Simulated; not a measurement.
# Be2Li2P2Ce2C4, PBE: a self-consistent calculation at fixed positions

Program: an electronic-structure code (development build), plane waves with its own PAW datasets. The cell is a stack of two films. It was generated, and needn't be a real material.

## Input

Lengths are in Å, energies in eV and positions fractional. Keys for the starting density, mixing and convergence are left out.

```yaml
crystal:
  lattice:
    - [3.823973, 0.007773, -0.020713]
    - [0.007773, 3.734162, -0.010833]
    - [-0.071488, -0.037389, 13.050863]
  atoms:
    - { symbol: Be, position: [0.571072, 0.701257, 0.218394] }
    - { symbol: Be, position: [0.083686, 0.198617, 0.217751] }
    - { symbol: Li, position: [0.074823, 0.704323, 0.072266] }
    - { symbol: Li, position: [0.554326, 0.199407, 0.367334] }
    - { symbol: P, position: [0.066653, 0.695801, 0.311373] }
    - { symbol: P, position: [0.568448, 0.201589, 0.121424] }
    - { symbol: Ce, position: [0.013048, 0.532417, 0.586581] }
    - { symbol: Ce, position: [0.516128, 0.029747, 0.850978] }
    - { symbol: C, position: [0.520872, 0.02239, 0.639106] }
    - { symbol: C, position: [0.005562, 0.535836, 0.90815] }
    - { symbol: C, position: [0.520058, 0.042205, 0.533826] }
    - { symbol: C, position: [0.022851, 0.524208, 0.800475] }
kpoints:
  mp_grid: { grid: [5, 5, 2], shift: [0.0, 0.5, 0.5] }
magnetization:
  spin_polarized: false
scf:
  occupations: { method: fermi_dirac }
  lower_state_search: "off"
hamiltonian:
  pseudopotentials: { kind: paw }
  xc: pbe
basis:
  ecutwfc: 420
```

## Result

- Free energy: -16263.7435 eV per cell, -1355.3120 eV per atom (its zero depends on the PAW datasets)
- Energy extrapolated to zero smearing: -16263.5231 eV per cell
- Valence electrons: 60
- k-points at the start of the run: 25
- Spin: not polarised

Electrons near each atom are the smooth valence density's integral over a sphere (radii in Å: Be 1.31, Li 1.40, P 1.39, Ce 1.40, C 1.06). The spheres may overlap, only waves up to 11 Å⁻¹ are summed, and the values aren't ionic charges.

| Atom | Electrons |
|---|---|
| Be 1 | 2.10 |
| Be 2 | 2.11 |
| Li 3 | 2.77 |
| Li 4 | 2.73 |
| P 5 | 4.67 |
| P 6 | 4.64 |
| Ce 7 | 9.26 |
| Ce 8 | 9.26 |
| C 9 | 4.00 |
| C 10 | 3.94 |
| C 11 | 4.01 |
| C 12 | 3.94 |

Long-wave Fourier components of the smooth valence density, as its integral over the cell times exp(-iG·r), in electrons:

| h k l | d, Å | Re | Im |
|---|---|---|---|
| 0 0 1 | 13.050 | -1.74 | 9.81 |
| 0 0 2 | 6.525 | -1.49 | -0.87 |
| 0 0 3 | 4.350 | -7.29 | 11.2 |
| 1 0 0 | 3.824 | -0.10 | 0.06 |
| 0 1 0 | 3.734 | -0.01 | 0.02 |
| 1 0 -1 | 3.680 | -0.24 | 0.07 |
| 1 0 1 | 3.659 | -0.93 | -0.29 |
| 0 1 -1 | 3.595 | 0.76 | 0.04 |
| 0 1 1 | 3.585 | 0.66 | 0.61 |
| 1 0 -2 | 3.315 | 0.76 | 2.30 |
| 1 0 2 | 3.284 | 0.90 | -1.71 |
| 0 0 4 | 3.263 | -12.1 | -12.2 |
| 0 1 -2 | 3.249 | -1.16 | -2.10 |
| 0 1 2 | 3.233 | -0.62 | 1.87 |

This state isn't known to be the ground state.
